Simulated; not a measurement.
# Ge2Cu4Se8Cd2, PBE: a self-consistent calculation at fixed positions

Program: an electronic-structure code (development build), plane waves with its own PAW datasets. The cell is strained, with displaced atoms. It was generated, and needn't be a real material.

## Input

Lengths are in Å, energies in eV and positions fractional. Keys for the starting density, mixing and convergence are left out.

```yaml
crystal:
  lattice:
    - [-2.878662, 3.013625, 5.449759]
    - [5.847437, -0.006251, 0.050113]
    - [2.86616, 9.038211, -5.454875]
  atoms:
    - { symbol: Ge, position: [0.267883, 0.517174, 0.247917] }
    - { symbol: Ge, position: [0.743652, 0.49725, 0.750686] }
    - { symbol: Cu, position: [0.365692, 0.742838, 0.875189] }
    - { symbol: Cu, position: [0.870562, 0.756722, 0.374004] }
    - { symbol: Cu, position: [0.119713, 0.238385, 0.623745] }
    - { symbol: Cu, position: [0.632963, 0.259979, 0.12379] }
    - { symbol: Se, position: [0.337123, 0.404652, 0.065865] }
    - { symbol: Se, position: [0.837469, 0.398892, 0.571314] }
    - { symbol: Se, position: [0.174915, 0.137877, 0.431499] }
    - { symbol: Se, position: [0.658464, 0.149413, 0.931844] }
    - { symbol: Se, position: [0.064883, 0.862498, 0.800666] }
    - { symbol: Se, position: [0.574189, 0.868133, 0.303356] }
    - { symbol: Se, position: [0.435991, 0.597813, 0.695384] }
    - { symbol: Se, position: [0.936777, 0.590658, 0.201766] }
    - { symbol: Cd, position: [0.998372, 0.993386, 0.008062] }
    - { symbol: Cd, position: [0.498777, 0.997151, 0.502876] }
kpoints:
  mp_grid: { grid: [3, 4, 2], shift: [0.5, 0.5, 0.0] }
magnetization:
  spin_polarized: false
scf:
  occupations: { method: fermi_dirac }
  lower_state_search: "off"
hamiltonian:
  pseudopotentials: { kind: paw }
  xc: pbe
basis:
  ecutwfc: 420
```

## Result

- Free energy: -95357.3873 eV per cell, -5959.8367 eV per atom (its zero depends on the PAW datasets)
- Energy extrapolated to zero smearing: -95357.3753 eV per cell
- Valence electrons: 272
- k-points at the start of the run: 12
- Spin: not polarised

Electrons near each atom are the smooth valence density's integral over a sphere (radii in Å: Ge 1.40, Cu 1.40, Se 1.40, Cd 1.40). The spheres may overlap, only waves up to 11 Å⁻¹ are summed, and the values aren't ionic charges.

| Atom | Electrons |
|---|---|
| Ge 1 | 12.95 |
| Ge 2 | 13.01 |
| Cu 3 | 18.48 |
| Cu 4 | 18.51 |
| Cu 5 | 18.52 |
| Cu 6 | 18.54 |
| Se 7 | 15.08 |
| Se 8 | 15.08 |
| Se 9 | 15.07 |
| Se 10 | 15.08 |
| Se 11 | 15.06 |
| Se 12 | 15.12 |
| Se 13 | 15.10 |
| Se 14 | 15.07 |
| Cd 15 | 18.67 |
| Cd 16 | 18.75 |

Long-wave Fourier components of the smooth valence density, as its integral over the cell times exp(-iG·r), in electrons:

| h k l | d, Å | Re | Im |
|---|---|---|---|
| 0 0 1 | 10.563 | -0.30 | -0.37 |
| 1 0 0 | 6.242 | -1.31 | 0.72 |
| 1 0 -1 | 5.476 | -21.6 | -0.19 |
| 0 0 2 | 5.281 | 2.72 | -2.43 |
| 1 0 1 | 5.277 | 3.98 | -0.28 |
| 0 1 0 | 5.195 | 0.52 | 0.58 |
| 0 1 1 | 5.129 | -2.53 | -0.77 |
| 1 -1 -1 | 5.121 | -1.74 | -1.81 |
| 1 -1 0 | 5.100 | 0.78 | -1.74 |
| 0 1 -1 | 4.303 | -5.26 | 0.11 |
| 1 -1 -2 | 4.235 | -1.25 | -0.06 |
| 1 -1 1 | 4.201 | -9.56 | -5.10 |
| 0 1 2 | 4.192 | -10.3 | -1.36 |
| 1 0 -2 | 4.118 | -1.75 | 0.37 |

This state isn't known to be the ground state.
